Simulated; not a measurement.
# IrLuSn, PBE: a self-consistent calculation at fixed positions

Program: an electronic-structure code (development build), plane waves with its own PAW datasets. The cell is a known structure type with other elements put in, then strained and with its atoms displaced. It was generated, and needn't be a real material.

## Input

Lengths are in Å, energies in eV and positions fractional. Keys for the starting density, mixing and convergence are left out.

```yaml
crystal:
  lattice:
    - [-0.003367, 3.179294, 3.197916]
    - [3.185045, -0.039276, 3.233825]
    - [3.114224, 3.144383, 0.031545]
  atoms:
    - { symbol: Ir, position: [0.192735, 0.264718, 0.28257] }
    - { symbol: Lu, position: [0.475734, 0.477737, 0.501197] }
    - { symbol: Sn, position: [0.016046, 0.030426, 0.968516] }
kpoints:
  mp_grid: { grid: [5, 5, 5], shift: [0.5, 0.0, 0.5] }
magnetization:
  spin_polarized: false
scf:
  occupations: { method: fermi_dirac }
  lower_state_search: "off"
hamiltonian:
  pseudopotentials: { kind: paw }
  xc: pbe
basis:
  ecutwfc: 420
```

## Result

- Free energy: -32693.2651 eV per cell, -10897.7550 eV per atom (its zero depends on the PAW datasets)
- Energy extrapolated to zero smearing: -32693.2189 eV per cell
- Valence electrons: 56
- k-points at the start of the run: 63
- Spin: not polarised

Electrons near each atom are the smooth valence density's integral over a sphere (radii in Å: Ir 1.40, Lu 1.40, Sn 1.40). The spheres may overlap, only waves up to 11 Å⁻¹ are summed, and the values aren't ionic charges.

| Atom | Electrons |
|---|---|
| Ir 1 | 16.30 |
| Lu 2 | 23.17 |
| Sn 3 | 12.54 |

Long-wave Fourier components of the smooth valence density, as its integral over the cell times exp(-iG·r), in electrons:

| h k l | d, Å | Re | Im |
|---|---|---|---|
| 0 1 0 | 3.725 | -10.7 | -16.4 |
| 1 0 0 | 3.670 | -5.19 | -15.0 |
| 1 1 1 | 3.664 | -9.58 | 5.57 |
| 0 0 1 | 3.616 | -12.2 | -9.49 |
| 1 1 0 | 3.200 | 15.0 | -0.16 |
| 1 0 1 | 3.181 | 15.7 | 1.77 |
| 0 1 1 | 3.150 | 16.0 | 5.47 |
| 1 2 1 | 2.269 | 25.7 | 3.89 |
| 1 -1 0 | 2.265 | 26.5 | 3.77 |
| 0 1 -1 | 2.257 | 26.4 | 0.56 |
| 2 1 1 | 2.255 | 25.0 | 7.59 |
| 1 0 -1 | 2.221 | 25.1 | 4.07 |
| 1 1 2 | 2.212 | 25.8 | 3.43 |
| 1 2 0 | 1.942 | -7.61 | -2.21 |

This state isn't known to be the ground state.
